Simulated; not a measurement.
# HfCaCl8, r2SCAN: a self-consistent calculation at fixed positions

Program: an electronic-structure code (development build), plane waves with its own PAW datasets. The cell is a crystal's, with a point defect. It was generated, and needn't be a real material.

## Input

Lengths are in Å, energies in eV and positions fractional. Keys for the starting density, mixing and convergence are left out.

```yaml
crystal:
  lattice:
    - [6.40512, -0.073043, -0.09716]
    - [-0.085165, 7.1627, -0.141368]
    - [-2.138621, -0.088943, 6.092774]
  atoms:
    - { symbol: Hf, position: [0.488837, 0.335339, 0.251699] }
    - { symbol: Ca, position: [0.501922, 0.660207, 0.754068] }
    - { symbol: Cl, position: [0.271701, 0.6044, 0.00023] }
    - { symbol: Cl, position: [0.721713, 0.603457, 0.49046] }
    - { symbol: Cl, position: [0.725134, 0.393542, 0.994267] }
    - { symbol: Cl, position: [0.275774, 0.396747, 0.49738] }
    - { symbol: Cl, position: [0.242731, 0.140415, 0.020026] }
    - { symbol: Cl, position: [0.75778, 0.132405, 0.478818] }
    - { symbol: Cl, position: [0.765322, 0.859808, 0.978627] }
    - { symbol: Cl, position: [0.247758, 0.860075, 0.520322] }
kpoints:
  mp_grid: { grid: [3, 3, 3], shift: [0.0, 0.5, 0.5] }
magnetization:
  spin_polarized: false
scf:
  occupations: { method: fermi_dirac, width: 0.0786 }
hamiltonian:
  pseudopotentials: { kind: paw }
  xc: r2scan
total_charge: 2
basis:
  ecutwfc: 500
```

## Result

- Free energy: -26239.6441 eV per cell, -2623.9644 eV per atom (its zero depends on the PAW datasets)
- Energy extrapolated to zero smearing: -26239.4277 eV per cell
- Valence electrons: 90
- k-points at the start of the run: 14
- Spin: not polarised

Electrons near each atom are the smooth valence density's integral over a sphere (radii in Å: Hf 1.40, Ca 1.40, Cl 1.28). The spheres may overlap, only waves up to 11 Å⁻¹ are summed, and the values aren't ionic charges.

| Atom | Electrons |
|---|---|
| Hf 1 | 23.93 |
| Ca 2 | 8.93 |
| Cl 3 | 6.05 |
| Cl 4 | 6.08 |
| Cl 5 | 6.02 |
| Cl 6 | 6.11 |
| Cl 7 | 6.19 |
| Cl 8 | 6.02 |
| Cl 9 | 5.97 |
| Cl 10 | 5.93 |

Long-wave Fourier components of the smooth valence density, as its integral over the cell times exp(-iG·r), in electrons:

| h k l | d, Å | Re | Im |
|---|---|---|---|
| 0 1 0 | 7.157 | -20.3 | -12.8 |
| 0 0 1 | 6.056 | -0.01 | -14.8 |
| 1 0 0 | 6.009 | -33.4 | -1.57 |
| 1 0 -1 | 5.275 | 2.34 | -14.2 |
| 0 1 -1 | 4.714 | 26.3 | -6.88 |
| 1 -1 0 | 4.683 | 19.5 | -11.0 |
| 0 1 1 | 4.537 | -26.1 | 7.06 |
| 1 1 0 | 4.525 | 16.4 | 12.8 |
| 1 1 -1 | 4.253 | -27.3 | 5.14 |
| 1 -1 -1 | 4.240 | 25.7 | 7.91 |
| 1 0 1 | 3.676 | -0.86 | 12.6 |
| 0 2 0 | 3.579 | -10.4 | 10.8 |
| 1 -1 1 | 3.332 | -17.6 | -7.54 |
| 1 1 1 | 3.212 | 18.6 | -4.78 |

This state isn't known to be the ground state.
